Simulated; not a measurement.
# LiSi5PdTmCo2, BLYP: a self-consistent calculation at fixed positions

Program: an electronic-structure code (development build), plane waves with its own PAW datasets. The cell is a stack of two films. It was generated, and needn't be a real material.

## Input

Lengths are in Å, energies in eV and positions fractional. Keys for the starting density, mixing and convergence are left out.

```yaml
crystal:
  lattice:
    - [3.962723, 0.043608, -0.018284]
    - [-2.040563, -5.524781, 0.102464]
    - [-0.036377, -0.136765, 7.816076]
  atoms:
    - { symbol: Li, position: [0.828874, 0.670237, 0.122159] }
    - { symbol: Si, position: [0.418577, 0.886386, 0.065091] }
    - { symbol: Si, position: [0.983906, 0.026115, 0.32513] }
    - { symbol: Pd, position: [0.281761, 0.587245, 0.450531] }
    - { symbol: Si, position: [0.62299, 0.259556, 0.257749] }
    - { symbol: Tm, position: [0.353942, 0.98582, 0.788015] }
    - { symbol: Co, position: [0.64525, 0.556871, 0.880795] }
    - { symbol: Co, position: [0.074053, 0.424254, 0.678172] }
    - { symbol: Si, position: [0.661549, 0.631902, 0.622484] }
    - { symbol: Si, position: [0.022445, 0.337869, 0.944195] }
kpoints:
  mp_grid: { grid: [5, 4, 3], shift: [0.0, 0.0, 0.5] }
magnetization:
  spin_polarized: false
scf:
  occupations: { method: methfessel_paxton, width: 0.0143 }
  lower_state_search: "off"
hamiltonian:
  pseudopotentials: { kind: paw }
  xc: blyp
basis:
  ecutwfc: 420
```

## Result

- Free energy: -33586.3754 eV per cell, -3358.6375 eV per atom (its zero depends on the PAW datasets)
- Energy extrapolated to zero smearing: -33586.3754 eV per cell
- Valence electrons: 98
- k-points at the start of the run: 31
- Spin: not polarised

Electrons near each atom are the smooth valence density's integral over a sphere (radii in Å: Li 1.40, Si 1.40, Pd 1.40, Tm 1.40, Co 1.39). The spheres may overlap, only waves up to 11 Å⁻¹ are summed, and the values aren't ionic charges.

| Atom | Electrons |
|---|---|
| Li 1 | 3.54 |
| Si 2 | 3.47 |
| Si 3 | 3.17 |
| Pd 4 | 17.90 |
| Si 5 | 3.27 |
| Tm 6 | 21.12 |
| Co 7 | 17.09 |
| Co 8 | 17.63 |
| Si 9 | 4.71 |
| Si 10 | 3.57 |

Long-wave Fourier components of the smooth valence density, as its integral over the cell times exp(-iG·r), in electrons:

| h k l | d, Å | Re | Im |
|---|---|---|---|
| 0 0 1 | 7.812 | -1.96 | 35.2 |
| 0 1 0 | 5.500 | -21.5 | 8.84 |
| 0 1 1 | 4.571 | 14.0 | -2.50 |
| 0 1 -1 | 4.426 | 9.53 | 2.37 |
| 0 0 2 | 3.906 | -12.6 | 16.9 |
| 1 -1 0 | 3.753 | -11.9 | 2.58 |
| 1 0 0 | 3.702 | -8.72 | -18.7 |
| 1 -1 -1 | 3.410 | 1.76 | -15.2 |
| 1 -1 1 | 3.357 | 19.0 | -32.6 |
| 1 0 1 | 3.350 | -1.71 | 14.0 |
| 1 0 -1 | 3.341 | -19.0 | 22.8 |
| 0 1 2 | 3.237 | -26.5 | 9.50 |
| 0 1 -2 | 3.134 | -7.56 | 8.94 |
| 0 2 0 | 2.750 | 34.5 | -5.96 |

This state isn't known to be the ground state.
